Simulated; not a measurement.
# YP2, a composed functional: a self-consistent calculation at fixed positions

Program: an electronic-structure code (development build), plane waves with its own PAW datasets. The cell is a known structure type with other elements put in, then strained and with its atoms displaced. It was generated, and needn't be a real material.

## Input

Lengths are in Å, energies in eV and positions fractional. Keys for the starting density, mixing and convergence are left out.

```yaml
crystal:
  lattice:
    - [-0.069337, 4.192509, 0.150766]
    - [4.308094, -0.069337, -0.021109]
    - [2.137141, 1.934724, -3.635662]
  atoms:
    - { symbol: "Y", position: [0.963337, 0.984501, 0.006065] }
    - { symbol: P, position: [0.415275, 0.420672, 0.224847] }
    - { symbol: P, position: [0.642541, 0.620688, 0.753976] }
kpoints:
  mp_grid: { grid: [5, 5, 5], shift: [0.5, 0.5, 0.5] }
magnetization:
  spin_polarized: false
scf:
  occupations: { method: gaussian, width: 0.0246 }
  lower_state_search: "off"
hamiltonian:
  pseudopotentials: { kind: paw }
  xc: { exchange: { b88: 0.46, rpw86: 0.54 }, correlation: pbe }
basis:
  ecutwfc: 420
```

## Result

- Free energy: -5403.9532 eV per cell, -1801.3177 eV per atom (its zero depends on the PAW datasets)
- Energy extrapolated to zero smearing: -5403.9526 eV per cell
- Valence electrons: 21
- k-points at the start of the run: 63
- Spin: not polarised

Electrons near each atom are the smooth valence density's integral over a sphere (radii in Å: Y 1.40, P 1.39). The spheres may overlap, only waves up to 11 Å⁻¹ are summed, and the values aren't ionic charges.

| Atom | Electrons |
|---|---|
| Y 1 | 8.85 |
| P 2 | 5.20 |
| P 3 | 5.22 |

Long-wave Fourier components of the smooth valence density, as its integral over the cell times exp(-iG·r), in electrons:

| h k l | d, Å | Re | Im |
|---|---|---|---|
| 1 0 0 | 3.754 | 2.38 | 2.30 |
| 0 1 1 | 3.733 | 3.03 | 0.63 |
| 0 1 0 | 3.707 | 2.21 | 1.23 |
| 0 0 1 | 3.693 | 6.70 | -0.24 |
| 1 0 1 | 3.536 | 2.52 | 1.66 |
| 1 -1 0 | 3.050 | 9.09 | 0.53 |
| 1 1 1 | 2.954 | 8.25 | 0.66 |
| 1 -1 -1 | 2.420 | 4.05 | 0.68 |
| 1 1 0 | 2.358 | 4.08 | 1.02 |
| 1 -1 1 | 2.289 | 4.07 | 0.34 |
| 1 1 2 | 2.259 | 3.52 | 0.87 |
| 1 0 -1 | 2.190 | 3.80 | 0.72 |
| 0 2 1 | 2.153 | 4.38 | 0.28 |
| 0 1 2 | 2.145 | 3.91 | 0.07 |

This state isn't known to be the ground state.
